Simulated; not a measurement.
# IrZr2, revPBE: a self-consistent calculation at fixed positions

Program: an electronic-structure code (development build), plane waves with its own PAW datasets. The cell is a known structure type with other elements put in, at an estimated volume. It was generated, and needn't be a real material.

## Input

Lengths are in Å, energies in eV and positions fractional. Keys for the starting density, mixing and convergence are left out.

```yaml
crystal:
  lattice:
    - [0.0, 3.18212844, 0.0]
    - [3.18212844, 0.0, 0.0]
    - [1.59106371, 1.59106371, -5.41333717]
  atoms:
    - { symbol: Ir, position: [0.0, 0.0, 0.0] }
    - { symbol: Zr, position: [0.33, 0.33, 0.34] }
    - { symbol: Zr, position: [0.67, 0.67, 0.66] }
kpoints:
  mp_grid: { grid: [6, 6, 4], shift: [0.5, 0.5, 0.5] }
magnetization:
  spin_polarized: false
scf:
  occupations: { method: methfessel_paxton, width: 0.0347 }
  lower_state_search: "off"
hamiltonian:
  pseudopotentials: { kind: paw }
  xc: revpbe
basis:
  ecutwfc: 420
```

## Result

- Free energy: -20323.3690 eV per cell, -6774.4563 eV per atom (its zero depends on the PAW datasets)
- Energy extrapolated to zero smearing: -20323.3689 eV per cell
- Valence electrons: 41
- k-points at the start of the run: 42
- Spin: not polarised

Electrons near each atom are the smooth valence density's integral over a sphere (radii in Å: Ir 1.40, Zr 1.40). The spheres may overlap, only waves up to 11 Å⁻¹ are summed, and the values aren't ionic charges.

| Atom | Electrons |
|---|---|
| Ir 1 | 15.90 |
| Zr 2 | 10.34 |
| Zr 3 | 10.34 |

Long-wave Fourier components of the smooth valence density, as the integral over the cell of the density times exp(-iG·r), in electrons:

| h k l | d, Å | Re | Im |
|---|---|---|---|
| 0 0 1 | 5.413 | 4.16 | 0.00 |
| 0 1 0 | 3.053 | 4.28 | 0.00 |
| 0 1 1 | 3.053 | 4.28 | 0.00 |
| 1 0 0 | 3.053 | 4.28 | 0.00 |
| 1 0 1 | 3.053 | 4.28 | 0.00 |
| 0 0 2 | 2.707 | 4.49 | 0.00 |
| 0 1 2 | 2.387 | 16.2 | 0.00 |
| 0 1 -1 | 2.387 | 16.2 | 0.00 |
| 1 0 2 | 2.387 | 16.2 | 0.00 |
| 1 0 -1 | 2.387 | 16.2 | 0.00 |
| 1 1 1 | 2.250 | 14.6 | 0.00 |
| 1 -1 0 | 2.250 | 14.6 | 0.00 |
| 1 1 2 | 2.078 | 2.47 | 0.00 |
| 1 1 0 | 2.078 | 2.47 | 0.00 |

This state isn't known to be the ground state.
